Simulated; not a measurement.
# Ca2Ti2Si2O10, r2SCAN: a self-consistent calculation at fixed positions

Program: an electronic-structure code (development build), plane waves with its own PAW datasets. The cell matches entry 9001328 of the Crystallography Open Database, at 1.041 times its volume per atom.

## Input

Lengths are in Å, energies in eV and positions fractional. Keys for the starting density, mixing and convergence are left out.

```yaml
crystal:
  lattice:
    - [3.31311243, 4.40819288, 0.0]
    - [3.31311243, -4.40819288, 0.0]
    - [2.87636739, 0.0, -6.53395636]
  atoms:
    - { symbol: Ca, position: [0.1678, 0.8322, 0.25] }
    - { symbol: Ca, position: [0.8322, 0.1678, 0.75] }
    - { symbol: Ti, position: [0.5, 0.5, 0.0] }
    - { symbol: Ti, position: [0.5, 0.5, 0.5] }
    - { symbol: Si, position: [0.1828, 0.8172, 0.75] }
    - { symbol: Si, position: [0.8172, 0.1828, 0.25] }
    - { symbol: O, position: [0.5727, 0.4273, 0.75] }
    - { symbol: O, position: [0.4273, 0.5727, 0.25] }
    - { symbol: O, position: [0.2508, 0.1192, 0.5887] }
    - { symbol: O, position: [0.8808, 0.7492, 0.9113] }
    - { symbol: O, position: [0.7492, 0.8808, 0.4113] }
    - { symbol: O, position: [0.1192, 0.2508, 0.0887] }
    - { symbol: O, position: [0.3927, 0.8143, 0.8813] }
    - { symbol: O, position: [0.1857, 0.6073, 0.6187] }
    - { symbol: O, position: [0.6073, 0.1857, 0.1187] }
    - { symbol: O, position: [0.8143, 0.3927, 0.3813] }
kpoints:
  mp_grid: { grid: [4, 4, 3], shift: [0.5, 0.5, 0.0] }
magnetization:
  spin_polarized: false
scf:
  occupations: { method: fermi_dirac }
  lower_state_search: "off"
hamiltonian:
  pseudopotentials: { kind: paw }
  xc: r2scan
basis:
  ecutwfc: 500
```

## Result

- Free energy: -15643.0725 eV per cell, -977.6920 eV per atom (its zero depends on the PAW datasets)
- Energy extrapolated to zero smearing: -15643.0725 eV per cell
- Valence electrons: 112
- k-points at the start of the run: 16
- Spin: not polarised

Electrons near each atom are the smooth valence density's integral over a sphere (radii in Å: Ca 1.40, Ti 1.40, Si 1.40, O 0.95). The spheres may overlap, only waves up to 11 Å⁻¹ are summed, and the values aren't ionic charges.

| Atom | Electrons |
|---|---|
| Ca 1 | 8.47 |
| Ca 2 | 8.47 |
| Ti 3 | 11.71 |
| Ti 4 | 11.71 |
| Si 5 | 6.73 |
| Si 6 | 6.73 |
| O 7 | 5.79 |
| O 8 | 5.79 |
| O 9 | 5.85 |
| O 10 | 5.85 |
| O 11 | 5.85 |
| O 12 | 5.85 |
| O 13 | 5.86 |
| O 14 | 5.86 |
| O 15 | 5.86 |
| O 16 | 5.86 |

Long-wave Fourier components of the smooth valence density, as its integral over the cell times exp(-iG·r), in electrons:

| h k l | d, Å | Re | Im |
|---|---|---|---|
| 0 1 0 | 4.997 | -15.7 | 0.00 |
| 1 0 0 | 4.997 | -15.7 | 0.00 |
| 0 1 1 | 4.814 | 3.29 | 0.00 |
| 1 0 1 | 4.814 | -3.29 | 0.00 |
| 1 -1 0 | 4.408 | 10.2 | 0.00 |
| 1 -1 1 | 3.654 | 0.43 | 0.00 |
| 1 -1 -1 | 3.654 | -0.43 | 0.00 |
| 0 1 -1 | 3.454 | 1.43 | 0.00 |
| 1 0 -1 | 3.454 | -1.43 | 0.00 |
| 0 1 2 | 3.278 | -27.8 | 0.00 |
| 1 0 2 | 3.278 | -27.8 | 0.00 |
| 0 0 2 | 3.267 | 1.05 | 0.00 |
| 1 1 0 | 3.032 | 28.9 | 0.00 |
| 1 1 2 | 2.873 | -7.19 | 0.00 |

This state isn't known to be the ground state.
